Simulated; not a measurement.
# Li2PbSiS3, PBEsol: a self-consistent calculation at fixed positions

Program: an electronic-structure code (development build), plane waves with its own PAW datasets. The cell is a crystal's, with a point defect. It was generated, and needn't be a real material.

## Input

Lengths are in Å, energies in eV and positions fractional. Keys for the starting density, mixing and convergence are left out.

```yaml
crystal:
  lattice:
    - [-3.24196, 3.208517, 3.88874]
    - [3.2616, -3.209246, 3.90576]
    - [3.185968, 3.153253, -3.889349]
  atoms:
    - { symbol: Li, position: [0.741674, 0.252057, 0.478941] }
    - { symbol: Li, position: [0.333015, 0.759253, 0.546673] }
    - { symbol: Pb, position: [0.49217, 0.496274, 0.973905] }
    - { symbol: Si, position: [0.003019, 0.970793, 0.97984] }
    - { symbol: S, position: [0.370423, 0.380185, 0.413439] }
    - { symbol: S, position: [0.956492, 0.927223, 0.606561] }
    - { symbol: S, position: [0.026173, 0.652988, 0.969444] }
kpoints:
  mp_grid: { grid: [4, 4, 4], shift: [0.5, 0.5, 0.0] }
magnetization:
  spin_polarized: false
scf:
  occupations: { method: methfessel_paxton, width: 0.0194 }
  lower_state_search: "off"
hamiltonian:
  pseudopotentials: { kind: paw }
  xc: pbesol
total_charge: -2
basis:
  ecutwfc: 420
```

## Result

- Free energy: -15428.3298 eV per cell, -2204.0471 eV per atom (its zero depends on the PAW datasets)
- Energy extrapolated to zero smearing: -15428.3298 eV per cell
- Valence electrons: 44
- k-points at the start of the run: 32
- Spin: not polarised

Electrons near each atom are the smooth valence density's integral over a sphere (radii in Å: Li 1.40, Pb 1.40, Si 1.40, S 1.32). The spheres may overlap, only waves up to 11 Å⁻¹ are summed, and the values aren't ionic charges.

| Atom | Electrons |
|---|---|
| Li 1 | 2.74 |
| Li 2 | 2.83 |
| Pb 3 | 12.08 |
| Si 4 | 4.29 |
| S 5 | 5.47 |
| S 6 | 5.58 |
| S 7 | 5.68 |

Long-wave Fourier components of the smooth valence density, as its integral over the cell times exp(-iG·r), in electrons:

| h k l | d, Å | Re | Im |
|---|---|---|---|
| 0 1 0 | 4.980 | -10.1 | 2.81 |
| 1 0 -1 | 4.955 | -2.05 | -3.03 |
| 0 1 -1 | 4.928 | -6.57 | 2.62 |
| 1 0 0 | 4.928 | -3.99 | -2.93 |
| 1 -1 0 | 4.568 | 13.8 | -2.83 |
| 0 0 1 | 4.489 | 5.44 | 3.59 |
| 1 1 -1 | 3.897 | 3.59 | -3.16 |
| 1 -1 -1 | 3.223 | 4.98 | -3.54 |
| 1 -1 1 | 3.180 | 6.23 | -1.30 |
| 0 2 -1 | 2.970 | 8.92 | -7.56 |
| 2 0 -1 | 2.959 | 11.7 | -7.85 |
| 1 1 0 | 2.948 | 12.6 | 6.61 |
| 1 1 -2 | 2.938 | 12.6 | 3.83 |
| 1 -2 0 | 2.719 | -5.30 | 1.88 |

This state isn't known to be the ground state.
